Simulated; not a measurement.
# ZnS, PBE: a self-consistent calculation at fixed positions

Program: an electronic-structure code (development build), plane waves with its own PAW datasets. The cell is a known structure type with other elements put in, then strained and with its atoms displaced. It was generated, and needn't be a real material.

## Input

Lengths are in Å, energies in eV and positions fractional. Keys for the starting density, mixing and convergence are left out.

```yaml
crystal:
  lattice:
    - [-0.004971, 2.78998, 2.804996]
    - [2.733936, -0.06205, 2.862075]
    - [2.729969, 2.843092, -0.058083]
  atoms:
    - { symbol: Zn, position: [0.206719, 0.291564, 0.265984] }
    - { symbol: S, position: [0.015919, 0.015539, 0.959738] }
kpoints:
  mp_grid: { grid: [6, 6, 6], shift: [0.0, 0.5, 0.0] }
magnetization:
  spin_polarized: false
scf:
  occupations: { method: fermi_dirac }
  lower_state_search: "off"
hamiltonian:
  pseudopotentials: { kind: paw }
  xc: pbe
basis:
  ecutwfc: 420
```

## Result

- Free energy: -4222.5458 eV per cell, -2111.2729 eV per atom (its zero depends on the PAW datasets)
- Energy extrapolated to zero smearing: -4222.5458 eV per cell
- Valence electrons: 18
- k-points at the start of the run: 108
- Spin: not polarised

Electrons near each atom are the smooth valence density's integral over a sphere (radii in Å: Zn 1.40, S 1.32). The spheres may overlap, only waves up to 11 Å⁻¹ are summed, and the values aren't ionic charges.

| Atom | Electrons |
|---|---|
| Zn 1 | 11.16 |
| S 2 | 5.35 |

Long-wave Fourier components of the smooth valence density, as its integral over the cell times exp(-iG·r), in electrons:

| h k l | d, Å | Re | Im |
|---|---|---|---|
| 0 1 0 | 3.293 | 0.80 | -8.79 |
| 0 0 1 | 3.287 | 2.10 | -7.96 |
| 1 0 0 | 3.209 | 5.25 | -8.65 |
| 1 1 1 | 3.201 | 3.70 | 8.79 |
| 1 1 0 | 2.861 | -5.82 | -0.57 |
| 1 0 1 | 2.846 | -5.68 | -1.03 |
| 0 1 1 | 2.734 | -5.31 | 3.16 |
| 0 1 -1 | 2.059 | 7.31 | -1.35 |
| 2 1 1 | 1.978 | 7.00 | 1.13 |
| 1 0 -1 | 1.977 | 6.61 | 2.09 |
| 1 2 1 | 1.976 | 6.70 | -2.23 |
| 1 -1 0 | 1.975 | 6.20 | 3.25 |
| 1 1 2 | 1.969 | 6.90 | -1.00 |
| 1 2 0 | 1.736 | 1.65 | 5.37 |

This state isn't known to be the ground state.
